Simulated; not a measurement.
# BrSmBi2O4, PBE: a self-consistent calculation at fixed positions

Program: an electronic-structure code (development build), plane waves with its own PAW datasets. The cell matches entry 1526512 of the Crystallography Open Database, at 1.038 times its volume per atom.

## Input

Lengths are in Å, energies in eV and positions fractional. Keys for the starting density, mixing and convergence are left out.

```yaml
crystal:
  lattice:
    - [3.957848, 0.0, 0.0]
    - [0.0, 3.957848, 0.0]
    - [0.0, 0.0, 9.310319]
  atoms:
    - { symbol: Br, position: [0.0, 0.0, 0.5] }
    - { symbol: Sm, position: [0.0, 0.0, 0.0] }
    - { symbol: Bi, position: [0.5, 0.5, 0.7256] }
    - { symbol: Bi, position: [0.5, 0.5, 0.2744] }
    - { symbol: O, position: [0.5, 0.0, 0.841] }
    - { symbol: O, position: [0.0, 0.5, 0.841] }
    - { symbol: O, position: [0.5, 0.0, 0.159] }
    - { symbol: O, position: [0.0, 0.5, 0.159] }
kpoints:
  mp_grid: { grid: [5, 5, 2], shift: [0.0, 0.0, 0.5] }
magnetization:
  spin_polarized: false
scf:
  occupations: { method: fermi_dirac }
  lower_state_search: "off"
hamiltonian:
  pseudopotentials: { kind: paw }
  xc: pbe
basis:
  ecutwfc: 420
```

## Result

- Free energy: -38091.2258 eV per cell, -4761.4032 eV per atom (its zero depends on the PAW datasets)
- Energy extrapolated to zero smearing: -38090.8679 eV per cell
- Valence electrons: 77
- k-points at the start of the run: 6
- Spin: not polarised

Electrons near each atom are the smooth valence density's integral over a sphere (radii in Å: Br 1.40, Sm 1.40, Bi 1.40, O 0.95). The spheres may overlap, only waves up to 11 Å⁻¹ are summed, and the values aren't ionic charges.

| Atom | Electrons |
|---|---|
| Br 1 | 6.05 |
| Sm 2 | 13.62 |
| Bi 3 | 12.69 |
| Bi 4 | 12.69 |
| O 5 | 5.66 |
| O 6 | 5.66 |
| O 7 | 5.66 |
| O 8 | 5.66 |

Long-wave Fourier components of the smooth valence density, as its integral over the cell times exp(-iG·r), in electrons:

| h k l | d, Å | Re | Im |
|---|---|---|---|
| 0 0 1 | 9.310 | 16.8 | 0.00 |
| 0 0 2 | 4.655 | -13.1 | 0.00 |
| 0 1 0 | 3.958 | -4.64 | 0.00 |
| 1 0 0 | 3.958 | -4.64 | 0.00 |
| 0 1 1 | 3.642 | 9.30 | 0.00 |
| 0 1 -1 | 3.642 | 9.30 | 0.00 |
| 1 0 1 | 3.642 | 9.30 | 0.00 |
| 1 0 -1 | 3.642 | 9.30 | 0.00 |
| 0 0 3 | 3.103 | -5.18 | 0.00 |
| 0 1 2 | 3.015 | 26.6 | 0.00 |
| 0 1 -2 | 3.015 | 26.6 | 0.00 |
| 1 0 2 | 3.015 | 26.6 | 0.00 |
| 1 0 -2 | 3.015 | 26.6 | 0.00 |
| 1 1 0 | 2.799 | 7.81 | 0.00 |

This state isn't known to be the ground state.
